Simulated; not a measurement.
# CaSnB2S6, PBE with spin-orbit coupling: a self-consistent calculation at fixed positions

Program: an electronic-structure code (development build), plane waves with its own PAW datasets. The cell is a known structure type with other elements put in, at an estimated volume. It was generated, and needn't be a real material.

## Input

Lengths are in Å, energies in eV and positions fractional. Keys for the starting density, mixing and convergence are left out.

```yaml
crystal:
  lattice:
    - [2.874001, 4.977915, 0.0]
    - [-2.874001, 4.977915, 0.0]
    - [-2.874001, 1.659301, 6.341971]
  atoms:
    - { symbol: Ca, position: [0.0, 0.0, 0.0] }
    - { symbol: Sn, position: [0.5, 0.0, 0.5] }
    - { symbol: B, position: [0.2395, 0.521, 0.7185] }
    - { symbol: B, position: [0.7605, 0.479, 0.2815] }
    - { symbol: S, position: [0.508, 0.219, 0.7251] }
    - { symbol: S, position: [0.273, 0.7829, 0.7251] }
    - { symbol: S, position: [0.9441, 0.5479, 0.7251] }
    - { symbol: S, position: [0.492, 0.781, 0.2749] }
    - { symbol: S, position: [0.727, 0.2171, 0.2749] }
    - { symbol: S, position: [0.0559, 0.4521, 0.2749] }
kpoints:
  mp_grid: { grid: [4, 4, 3], shift: [0.0, 0.0, 0.5] }
magnetization:
  noncollinear: true
  spin_orbit: true
scf:
  occupations: { method: gaussian, width: 0.0781 }
hamiltonian:
  pseudopotentials: { kind: paw_fr }
  xc: pbe
basis:
  ecutwfc: 420
```

## Result

- Free energy: -13570.1466 eV per cell, -1357.0147 eV per atom (its zero depends on the PAW datasets)
- Energy extrapolated to zero smearing: -13570.1466 eV per cell
- Valence electrons: 66
- k-points at the start of the run: 26
- Spin: spinor wavefunctions, with every site's spin moment under 0.01 μB

Electrons near each atom are the smooth valence density's integral over a sphere (radii in Å: Ca 1.40, Sn 1.40, B 1.15, S 1.32). The spheres may overlap, only waves up to 11 Å⁻¹ are summed, and the values aren't ionic charges.

| Atom | Electrons |
|---|---|
| Ca 1 | 8.45 |
| Sn 2 | 12.59 |
| B 3 | 4.31 |
| B 4 | 4.31 |
| S 5 | 5.83 |
| S 6 | 5.83 |
| S 7 | 5.83 |
| S 8 | 5.83 |
| S 9 | 5.83 |
| S 10 | 5.83 |

Long-wave Fourier components of the smooth valence density, as its integral over the cell times exp(-iG·r), in electrons:

| h k l | d, Å | Re | Im |
|---|---|---|---|
| 0 0 1 | 6.342 | -9.29 | 0.00 |
| 0 1 1 | 4.816 | -4.77 | 0.00 |
| 1 1 0 | 4.816 | -4.77 | 0.00 |
| 1 0 0 | 4.816 | -4.77 | 0.00 |
| 0 1 0 | 4.411 | 8.94 | 0.00 |
| 1 0 -1 | 4.411 | 8.94 | 0.00 |
| 1 1 1 | 4.411 | 8.94 | 0.00 |
| 0 1 2 | 3.439 | 22.2 | 0.00 |
| 1 1 -1 | 3.439 | 22.2 | 0.00 |
| 1 0 1 | 3.439 | 22.2 | 0.00 |
| 0 0 2 | 3.171 | -5.14 | 0.00 |
| 1 0 -2 | 3.023 | 0.39 | 0.00 |
| 0 1 -1 | 3.023 | 0.39 | 0.00 |
| 1 1 2 | 3.023 | 0.39 | 0.00 |

This state isn't known to be the ground state.
